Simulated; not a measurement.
# Ba3P3Na3, a composed functional: a self-consistent calculation at fixed positions

Program: an electronic-structure code (development build), plane waves with its own PAW datasets. The cell is a known structure type with other elements put in, at an estimated volume, with no exact symmetry. It was generated, and needn't be a real material.

## Input

Lengths are in Å, energies in eV and positions fractional. Keys for the starting density, mixing and convergence are left out.

```yaml
crystal:
  lattice:
    - [4.14161433, 7.13017164, 0.00446864]
    - [-4.10581747, 7.10950379, 0.03254362]
    - [-0.01653327, 0.01258449, 4.81950467]
  atoms:
    - { symbol: Ba, position: [0.57247, 0.437636, 0.501539] }
    - { symbol: Ba, position: [0.421747, 0.007304, 0.510349] }
    - { symbol: Ba, position: [0.98945, 0.586432, 0.501405] }
    - { symbol: P, position: [0.34267, 0.337382, 0.98087] }
    - { symbol: P, position: [0.676762, 0.660274, 0.995518] }
    - { symbol: Na, position: [0.240466, 0.768634, 0.992445] }
    - { symbol: Na, position: [0.768727, 0.007865, 0.979369] }
    - { symbol: Na, position: [0.999552, 0.240262, 0.961159] }
    - { symbol: P, position: [0.996951, 0.009658, 0.496328] }
kpoints:
  mp_grid: { grid: [3, 3, 4], shift: [0.0, 0.0, 0.0] }
magnetization:
  spin_polarized: false
scf:
  occupations: { method: fermi_dirac }
  lower_state_search: "off"
hamiltonian:
  pseudopotentials: { kind: paw }
  xc:
    exchange: { pbe: { weight: 1.0, kappa: 0.916, mu: 0.1114 } }
    correlation: lyp
basis:
  ecutwfc: 420
```

## Result

- Free energy: -24140.9408 eV per cell, -2682.3268 eV per atom (its zero depends on the PAW datasets)
- Energy extrapolated to zero smearing: -24140.9392 eV per cell
- Valence electrons: 72
- k-points at the start of the run: 19
- Spin: not polarised

Electrons near each atom are the smooth valence density's integral over a sphere (radii in Å: Ba 1.40, P 1.39, Na 1.40). The spheres may overlap, only waves up to 11 Å⁻¹ are summed, and the values aren't ionic charges.

| Atom | Electrons |
|---|---|
| Ba 1 | 7.34 |
| Ba 2 | 7.33 |
| Ba 3 | 7.34 |
| P 4 | 4.27 |
| P 5 | 4.29 |
| Na 6 | 8.27 |
| Na 7 | 8.28 |
| Na 8 | 8.29 |
| P 9 | 4.23 |

Long-wave Fourier components of the smooth valence density, as the integral over the cell of the density times exp(-iG·r), in electrons:

| h k l | d, Å | Re | Im |
|---|---|---|---|
| 1 0 0 | 7.152 | 3.59 | 0.61 |
| 0 1 0 | 7.121 | 3.30 | -0.07 |
| 1 1 0 | 7.120 | 4.16 | -0.80 |
| 0 0 1 | 4.819 | 7.97 | 4.23 |
| 1 -1 0 | 4.124 | -2.29 | 3.47 |
| 2 1 0 | 4.123 | -3.51 | -4.41 |
| 1 2 0 | 4.105 | -2.20 | 4.64 |
| 0 1 1 | 4.007 | 8.14 | 0.57 |
| 1 0 -1 | 4.003 | 6.67 | -1.40 |
| 1 1 1 | 4.001 | 7.91 | 0.15 |
| 1 0 1 | 3.991 | 6.21 | 1.21 |
| 1 1 -1 | 3.981 | 6.49 | 0.02 |
| 0 1 -1 | 3.975 | 4.72 | -1.51 |
| 2 0 0 | 3.576 | 2.90 | 2.02 |

This state isn't known to be the ground state.
